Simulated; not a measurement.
# O4Ir2, r2SCAN with spin-orbit coupling: a self-consistent calculation at fixed positions

Program: an electronic-structure code (development build), plane waves with its own PAW datasets. The cell is a known structure type with other elements put in, at an estimated volume. It was generated, and needn't be a real material.

## Input

Lengths are in Å, energies in eV and positions fractional. Keys for the starting density, mixing and convergence are left out.

```yaml
crystal:
  lattice:
    - [4.45365, 0.0, 0.0]
    - [0.0, 4.45365, 0.0]
    - [0.0, 0.0, 3.149782]
  atoms:
    - { symbol: O, position: [0.313, 0.313, 0.0] }
    - { symbol: O, position: [0.187, 0.813, 0.5] }
    - { symbol: O, position: [0.687, 0.687, 0.0] }
    - { symbol: O, position: [0.813, 0.187, 0.5] }
    - { symbol: Ir, position: [0.0, 0.0, 0.0], spin: 1, spin_axis: [0.0, 0.0, 1.0] }
    - { symbol: Ir, position: [0.5, 0.5, 0.5], spin: 1, spin_axis: [0.0, 0.0, 1.0] }
kpoints:
  mp_grid: { grid: [4, 4, 6], shift: [0.0, 0.0, 0.0] }
magnetization:
  noncollinear: true
  spin_orbit: true
scf:
  occupations: { method: gaussian, width: 0.1622 }
hamiltonian:
  pseudopotentials: { kind: paw_fr }
  xc: r2scan
basis:
  ecutwfc: 500
```

## Result

- Free energy: -26117.4803 eV per cell, -4352.9134 eV per atom (its zero depends on the PAW datasets)
- Energy extrapolated to zero smearing: -26117.4602 eV per cell
- Valence electrons: 58
- k-points at the start of the run: 24
- Spin: spinor wavefunctions, with every site's spin moment under 0.01 μB

Electrons near each atom are the smooth valence density's integral over a sphere (radii in Å: O 0.95, Ir 1.40). The spheres may overlap, only waves up to 11 Å⁻¹ are summed, and the values aren't ionic charges.

| Atom | Electrons |
|---|---|
| O 1 | 5.83 |
| O 2 | 5.83 |
| O 3 | 5.83 |
| O 4 | 5.83 |
| Ir 5 | 16.67 |
| Ir 6 | 16.67 |

Long-wave Fourier components of the smooth valence density, as its integral over the cell times exp(-iG·r), in electrons:

| h k l | d, Å | Re | Im |
|---|---|---|---|
| 1 1 0 | 3.149 | 23.0 | 0.00 |
| 1 -1 0 | 3.149 | 23.0 | 0.00 |
| 0 1 1 | 2.572 | 10.6 | 0.00 |
| 0 1 -1 | 2.572 | 10.6 | 0.00 |
| 1 0 1 | 2.572 | 10.6 | 0.00 |
| 1 0 -1 | 2.572 | 10.6 | 0.00 |
| 1 1 1 | 2.227 | -11.6 | 0.00 |
| 1 1 -1 | 2.227 | -11.6 | 0.00 |
| 1 -1 1 | 2.227 | 11.6 | 0.00 |
| 1 -1 -1 | 2.227 | 11.6 | 0.00 |
| 0 2 0 | 2.227 | 4.10 | 0.00 |
| 2 0 0 | 2.227 | 4.10 | 0.00 |
| 1 2 0 | 1.992 | 7.95 | 0.00 |
| 1 -2 0 | 1.992 | -7.95 | 0.00 |

This state isn't known to be the ground state.
